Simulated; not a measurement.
# Ba2YCu3O7, PBE: a self-consistent calculation at fixed positions

Program: an electronic-structure code (development build), plane waves with its own PAW datasets. The cell is a slab in vacuum. It was generated, and needn't be a real material.

## Input

Lengths are in Å, energies in eV and positions fractional. Keys for the starting density, mixing and convergence are left out.

```yaml
crystal:
  lattice:
    - [3.937664, 0.0, 0.0]
    - [-0.176313, -11.845399, 0.0]
    - [0.0, 0.0, 19.3189278]
  atoms:
    - { symbol: Ba, position: [0.535888, 0.196517, 0.54597975] }
    - { symbol: Ba, position: [0.492769, 0.821676, 0.54803597] }
    - { symbol: "Y", position: [0.542934, 0.507533, 0.55161044] }
    - { symbol: Cu, position: [0.99728, 0.993474, 0.44316256], spin: 1.0 }
    - { symbol: Cu, position: [0.020122, 0.346319, 0.44639126], spin: 1.0 }
    - { symbol: Cu, position: [0.979685, 0.641602, 0.44201027], spin: 1.0 }
    - { symbol: O, position: [0.01359, 0.165404, 0.44795251] }
    - { symbol: O, position: [0.000788, 0.841658, 0.441833] }
    - { symbol: O, position: [0.513807, 0.375326, 0.44536008] }
    - { symbol: O, position: [0.488375, 0.629332, 0.43998301] }
    - { symbol: O, position: [0.020635, 0.376274, 0.56001699] }
    - { symbol: O, position: [0.022676, 0.622228, 0.54926637] }
    - { symbol: O, position: [0.010131, 0.999569, 0.54614562] }
kpoints:
  mp_grid: { grid: [5, 2, 1], shift: [0.5, 0.5, 0.0] }
magnetization:
  spin_polarized: true
scf:
  occupations: { method: fermi_dirac }
hamiltonian:
  pseudopotentials: { kind: paw }
  xc: pbe
efield:
  axis: 3
  dipole_correction: true
basis:
  ecutwfc: 420
```

## Result

- Free energy: -39594.1037 eV per cell, -3045.7003 eV per atom (its zero depends on the PAW datasets)
- Energy extrapolated to zero smearing: -39593.9463 eV per cell
- Valence electrons: 130
- k-points at the start of the run: 5
- Spin: collinear
- Total spin moment of the cell: about 0.3 μB

Electrons near each atom are the smooth valence density's integral over a sphere (radii in Å: Ba 1.40, Y 1.40, Cu 1.40, O 0.95). The spheres may overlap, only waves up to 11 Å⁻¹ are summed, and the values aren't ionic charges. The spin moments are the program's own, from other spheres that don't overlap.

| Atom | Electrons | Spin moment, μB |
|---|---|---|
| Ba 1 | 7.37 | 0.00 |
| Ba 2 | 7.33 | 0.00 |
| Y 3 | 8.72 | 0.00 |
| Cu 4 | 18.76 | -0.10 |
| Cu 5 | 18.42 | 0.02 |
| Cu 6 | 18.45 | 0.23 |
| O 7 | 5.49 | 0.04 |
| O 8 | 5.51 | -0.09 |
| O 9 | 5.52 | 0.03 |
| O 10 | 5.51 | 0.16 |
| O 11 | 5.53 | -0.01 |
| O 12 | 5.58 | 0.05 |
| O 13 | 5.48 | -0.05 |

Long-wave Fourier components of the smooth valence density, as its integral over the cell times exp(-iG·r), in electrons:

| h k l | d, Å | Re | Im |
|---|---|---|---|
| 0 0 1 | 19.319 | -121 | -13.3 |
| 0 1 0 | 11.845 | -11.6 | -0.10 |
| 0 1 1 | 10.098 | 11.5 | -0.15 |
| 0 1 -1 | 10.098 | 9.83 | 0.71 |
| 0 0 2 | 9.659 | 96.7 | 24.7 |
| 0 1 2 | 7.486 | -9.44 | -0.06 |
| 0 1 -2 | 7.486 | -6.79 | -1.44 |
| 0 0 3 | 6.440 | -61.6 | -32.6 |
| 0 2 0 | 5.923 | 6.58 | 1.34 |
| 0 2 1 | 5.663 | -6.82 | -0.49 |
| 0 2 -1 | 5.663 | -5.55 | -1.99 |
| 0 1 3 | 5.658 | 5.67 | 0.65 |
| 0 1 -3 | 5.658 | 3.30 | 2.06 |
| 0 2 2 | 5.049 | 5.98 | -0.48 |

This state isn't known to be the ground state.
